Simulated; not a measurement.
# Mg2Ag2Ca, r2SCAN: a self-consistent calculation at fixed positions

Program: an electronic-structure code (development build), plane waves with its own PAW datasets. The cell is a known structure type with other elements put in, at an estimated volume. It was generated, and needn't be a real material.

## Input

Lengths are in Å, energies in eV and positions fractional. Keys for the starting density, mixing and convergence are left out.

```yaml
crystal:
  lattice:
    - [2.23226, 3.866387, 0.0]
    - [-2.23226, 3.866387, 0.0]
    - [0.0, 0.0, 7.248945]
  atoms:
    - { symbol: Mg, position: [0.3333, 0.3334, 0.6299] }
    - { symbol: Mg, position: [0.6667, 0.6666, 0.3701] }
    - { symbol: Ag, position: [0.3333, 0.3334, 0.2422] }
    - { symbol: Ag, position: [0.6667, 0.6666, 0.7578] }
    - { symbol: Ca, position: [0.0, 0.0, 0.0] }
kpoints:
  mp_grid: { grid: [5, 5, 3], shift: [0.0, 0.0, 0.0] }
magnetization:
  spin_polarized: false
scf:
  occupations: { method: fermi_dirac }
  lower_state_search: "off"
hamiltonian:
  pseudopotentials: { kind: paw }
  xc: r2scan
basis:
  ecutwfc: 500
```

## Result

- Free energy: -20882.6112 eV per cell, -4176.5222 eV per atom (its zero depends on the PAW datasets)
- Energy extrapolated to zero smearing: -20882.5804 eV per cell
- Valence electrons: 68
- k-points at the start of the run: 24
- Spin: not polarised

Electrons near each atom are the smooth valence density's integral over a sphere (radii in Å: Mg 1.40, Ag 1.40, Ca 1.40). The spheres may overlap, only waves up to 11 Å⁻¹ are summed, and the values aren't ionic charges.

| Atom | Electrons |
|---|---|
| Mg 1 | 8.92 |
| Mg 2 | 8.92 |
| Ag 3 | 18.15 |
| Ag 4 | 18.15 |
| Ca 5 | 8.36 |

Long-wave Fourier components of the smooth valence density, as its integral over the cell times exp(-iG·r), in electrons:

| h k l | d, Å | Re | Im |
|---|---|---|---|
| 0 0 1 | 7.249 | -2.17 | 0.00 |
| 0 1 0 | 3.866 | -15.9 | 0.00 |
| 1 0 0 | 3.866 | -15.9 | 0.00 |
| 1 1 0 | 3.866 | -15.9 | 0.00 |
| 0 0 2 | 3.624 | -22.9 | 0.00 |
| 0 1 1 | 3.412 | -3.84 | 0.00 |
| 0 1 -1 | 3.412 | 24.9 | 0.00 |
| 1 0 1 | 3.412 | -3.85 | 0.00 |
| 1 0 -1 | 3.412 | 24.9 | 0.00 |
| 1 1 1 | 3.412 | 24.9 | 0.00 |
| 1 1 -1 | 3.412 | -3.85 | 0.00 |
| 0 1 2 | 2.644 | 3.39 | 0.00 |
| 0 1 -2 | 2.644 | 30.1 | 0.00 |
| 1 0 2 | 2.644 | 3.38 | 0.00 |

This state isn't known to be the ground state.
